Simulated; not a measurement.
# Ge4Ce2Ni2, PBE +U: a self-consistent calculation at fixed positions

Program: an electronic-structure code (development build), plane waves with its own PAW datasets. The cell matches entry 1528026 of the Crystallography Open Database, at 1.009 times its volume per atom.

## Input

Lengths are in Å, energies in eV and positions fractional. Keys for the starting density, mixing and convergence are left out.

```yaml
crystal:
  lattice:
    - [2.12587729, 8.40210974, 0.0]
    - [2.12587729, -8.40210974, 0.0]
    - [0.0, 0.0, -4.21293996]
  atoms:
    - { symbol: Ge, position: [0.4572, 0.5428, 0.75] }
    - { symbol: Ge, position: [0.5428, 0.4572, 0.25] }
    - { symbol: Ce, position: [0.1087, 0.8913, 0.75], spin: 1.0 }
    - { symbol: Ce, position: [0.8913, 0.1087, 0.25], spin: -1.0 }
    - { symbol: Ge, position: [0.7483, 0.2517, 0.75] }
    - { symbol: Ge, position: [0.2517, 0.7483, 0.25] }
    - { symbol: Ni, position: [0.3179, 0.6821, 0.75], spin: 2.0 }
    - { symbol: Ni, position: [0.6821, 0.3179, 0.25], spin: -2.0 }
kpoints:
  mp_grid: { grid: [5, 5, 4], shift: [0.0, 0.0, 0.5] }
magnetization:
  spin_polarized: true
scf:
  occupations: { method: fermi_dirac, width: 0.0524 }
hamiltonian:
  pseudopotentials: { kind: paw }
  xc: pbe
  hubbard:
    projectors: atomic
    sites:
      - { species: Ce, l: f, u: 6.94, j: 0.71 }
      - { species: Ni, l: d, u: 3.34, j: 0.67 }
basis:
  ecutwfc: 420
```

## Result

- Free energy: -42012.5979 eV per cell, -5251.5747 eV per atom (its zero depends on the PAW datasets)
- Energy extrapolated to zero smearing: -42012.5865 eV per cell
- Valence electrons: 116
- k-points at the start of the run: 50 (the crystal's symmetry wasn't imposed)
- Spin: collinear
- Total spin moment of the cell: about 0.0 μB

Electrons near each atom are the smooth valence density's integral over a sphere (radii in Å: Ge 1.40, Ce 1.40, Ni 1.38). The spheres may overlap, only waves up to 11 Å⁻¹ are summed, and the values aren't ionic charges. The spin moments are the program's own, from other spheres that don't overlap.

| Atom | Electrons | Spin moment, μB |
|---|---|---|
| Ge 1 | 13.16 | 0.00 |
| Ge 2 | 13.16 | 0.00 |
| Ce 3 | 9.34 | 1.00 |
| Ce 4 | 9.34 | -1.00 |
| Ge 5 | 13.22 | 0.00 |
| Ge 6 | 13.22 | 0.00 |
| Ni 7 | 18.09 | -0.01 |
| Ni 8 | 18.09 | 0.01 |

Long-wave Fourier components of the smooth valence density, as its integral over the cell times exp(-iG·r), in electrons:

| h k l | d, Å | Re | Im |
|---|---|---|---|
| 1 -1 0 | 8.402 | -22.2 | 0.00 |
| 2 -2 0 | 4.201 | 16.1 | 0.00 |
| 0 1 0 | 4.122 | -23.9 | 0.00 |
| 1 0 0 | 4.122 | -23.9 | 0.00 |
| 1 -1 1 | 3.766 | -21.0 | 0.00 |
| 1 -1 -1 | 3.766 | 21.0 | 0.00 |
| 1 -2 0 | 3.387 | 9.02 | 0.00 |
| 2 -1 0 | 3.387 | 9.02 | 0.00 |
| 2 -2 1 | 2.975 | 12.7 | 0.00 |
| 2 -2 -1 | 2.975 | -12.7 | 0.00 |
| 0 1 1 | 2.946 | -16.1 | 0.00 |
| 0 1 -1 | 2.946 | 16.1 | 0.00 |
| 1 0 1 | 2.946 | 16.1 | 0.00 |
| 1 0 -1 | 2.946 | -16.1 | 0.00 |

This state isn't known to be the ground state. An open f shell has many self-consistent states, and a run often ends in a higher one.
